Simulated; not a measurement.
# CeSb, PBE: a self-consistent calculation at fixed positions

Program: an electronic-structure code (development build), plane waves with its own PAW datasets. The cell is a known structure type with other elements put in, then strained and with its atoms displaced. It was generated, and needn't be a real material.

## Input

Lengths are in Å, energies in eV and positions fractional. Keys for the starting density, mixing and convergence are left out.

```yaml
crystal:
  lattice:
    - [-0.05291, 3.18084, 3.154403]
    - [3.027544, -0.029596, 3.131089]
    - [2.966921, 3.096903, 0.031027]
  atoms:
    - { symbol: Ce, position: [0.018163, 0.984078, 0.973253] }
    - { symbol: Sb, position: [0.481685, 0.535844, 0.486112] }
kpoints:
  mp_grid: { grid: [5, 5, 5], shift: [0.5, 0.5, 0.0] }
magnetization:
  spin_polarized: true
scf:
  occupations: { method: fermi_dirac }
hamiltonian:
  pseudopotentials: { kind: paw }
  xc: pbe
basis:
  ecutwfc: 420
```

## Result

- Free energy: -13061.9704 eV per cell, -6530.9852 eV per atom (its zero depends on the PAW datasets)
- Energy extrapolated to zero smearing: -13061.8697 eV per cell
- Valence electrons: 27
- k-points at the start of the run: 63
- Spin: collinear
- Total spin moment of the cell: about 0.7 μB

Electrons near each atom are the smooth valence density's integral over a sphere (radii in Å: Ce 1.40, Sb 1.40). The spheres may overlap, only waves up to 11 Å⁻¹ are summed, and the values aren't ionic charges. The spin moments are the program's own, from other spheres that don't overlap.

| Atom | Electrons | Spin moment, μB |
|---|---|---|
| Ce 1 | 9.38 | 0.67 |
| Sb 2 | 13.37 | -0.02 |

Long-wave Fourier components of the smooth valence density, as its integral over the cell times exp(-iG·r), in electrons:

| h k l | d, Å | Re | Im |
|---|---|---|---|
| 1 0 0 | 3.640 | -4.27 | -1.89 |
| 0 1 0 | 3.606 | -4.08 | 2.91 |
| 1 1 1 | 3.558 | -4.38 | 1.14 |
| 0 0 1 | 3.512 | -4.36 | 0.09 |
| 1 0 1 | 3.152 | 14.0 | 2.14 |
| 1 1 0 | 3.127 | 14.0 | -1.09 |
| 0 1 1 | 3.022 | 13.2 | -0.04 |
| 2 1 1 | 2.239 | 8.98 | 0.71 |
| 1 -1 0 | 2.223 | 8.43 | 1.71 |
| 0 1 -1 | 2.201 | 8.44 | -2.16 |
| 1 2 1 | 2.176 | 8.29 | -1.04 |
| 1 0 -1 | 2.170 | 8.42 | -0.41 |
| 1 1 2 | 2.142 | 8.21 | 1.04 |
| 2 0 1 | 1.920 | -3.93 | -1.81 |

This state isn't known to be the ground state. An open f shell has many self-consistent states, and a run often ends in a higher one.
